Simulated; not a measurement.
# Ba2Na2O6B2, a composed functional: a self-consistent calculation at fixed positions

Program: an electronic-structure code (development build), plane waves with its own PAW datasets. The cell matches entry 2003991 of the Crystallography Open Database, at 1.030 times its volume per atom.

## Input

Lengths are in Å, energies in eV and positions fractional. Keys for the starting density, mixing and convergence are left out.

```yaml
crystal:
  lattice:
    - [4.82796639, 2.80608819, 0.0]
    - [4.82796639, -2.80608819, 0.0]
    - [0.96006897, 0.0, -6.16606194]
  atoms:
    - { symbol: Ba, position: [0.6666, 0.6666, 0.2564] }
    - { symbol: Ba, position: [0.3334, 0.3334, 0.7436] }
    - { symbol: Na, position: [0.0, 0.0, 0.0] }
    - { symbol: Na, position: [0.0, 0.0, 0.5] }
    - { symbol: O, position: [0.7977, 0.7977, 0.822] }
    - { symbol: O, position: [0.2023, 0.2023, 0.178] }
    - { symbol: O, position: [0.8153, 0.3893, 0.709] }
    - { symbol: O, position: [0.6107, 0.1847, 0.291] }
    - { symbol: O, position: [0.1847, 0.6107, 0.291] }
    - { symbol: O, position: [0.3893, 0.8153, 0.709] }
    - { symbol: B, position: [0.668, 0.668, 0.743] }
    - { symbol: B, position: [0.332, 0.332, 0.257] }
kpoints:
  mp_grid: { grid: [4, 4, 3], shift: [0.0, 0.0, 0.0] }
magnetization:
  spin_polarized: false
scf:
  occupations: { method: fermi_dirac }
  lower_state_search: "off"
hamiltonian:
  pseudopotentials: { kind: paw }
  xc:
    exchange: { pbe: { weight: 1.0, kappa: 0.822, mu: 0.1374 } }
    correlation: pbesol
basis:
  ecutwfc: 420
```

## Result

- Free energy: -18405.0868 eV per cell, -1533.7572 eV per atom (its zero depends on the PAW datasets)
- Energy extrapolated to zero smearing: -18405.0868 eV per cell
- Valence electrons: 80
- k-points at the start of the run: 17
- Spin: not polarised

Electrons near each atom are the smooth valence density's integral over a sphere (radii in Å: Ba 1.40, Na 1.40, O 0.95, B 1.15). The spheres may overlap, only waves up to 11 Å⁻¹ are summed, and the values aren't ionic charges.

| Atom | Electrons |
|---|---|
| Ba 1 | 7.38 |
| Ba 2 | 7.38 |
| Na 3 | 8.35 |
| Na 4 | 8.40 |
| O 5 | 5.79 |
| O 6 | 5.79 |
| O 7 | 5.82 |
| O 8 | 5.82 |
| O 9 | 5.82 |
| O 10 | 5.82 |
| B 11 | 5.20 |
| B 12 | 5.20 |

Long-wave Fourier components of the smooth valence density, as the integral over the cell of the density times exp(-iG·r), in electrons:

| h k l | d, Å | Re | Im |
|---|---|---|---|
| 0 0 1 | 6.166 | -1.66 | 0.00 |
| 0 1 0 | 4.837 | 6.47 | 0.00 |
| 1 0 0 | 4.837 | 6.47 | 0.00 |
| 1 1 0 | 4.771 | 4.30 | 0.00 |
| 1 1 1 | 4.090 | 2.76 | 0.00 |
| 0 1 1 | 3.959 | -3.03 | 0.00 |
| 1 0 1 | 3.959 | -3.03 | 0.00 |
| 0 1 -1 | 3.670 | 8.50 | 0.00 |
| 1 0 -1 | 3.670 | 8.50 | 0.00 |
| 1 1 -1 | 3.520 | -13.1 | 0.00 |
| 0 0 2 | 3.083 | -18.3 | 0.00 |
| 1 -1 0 | 2.806 | 14.1 | 0.00 |
| 1 1 2 | 2.793 | 5.33 | 0.00 |
| 1 2 0 | 2.767 | 15.3 | 0.00 |

This state isn't known to be the ground state.
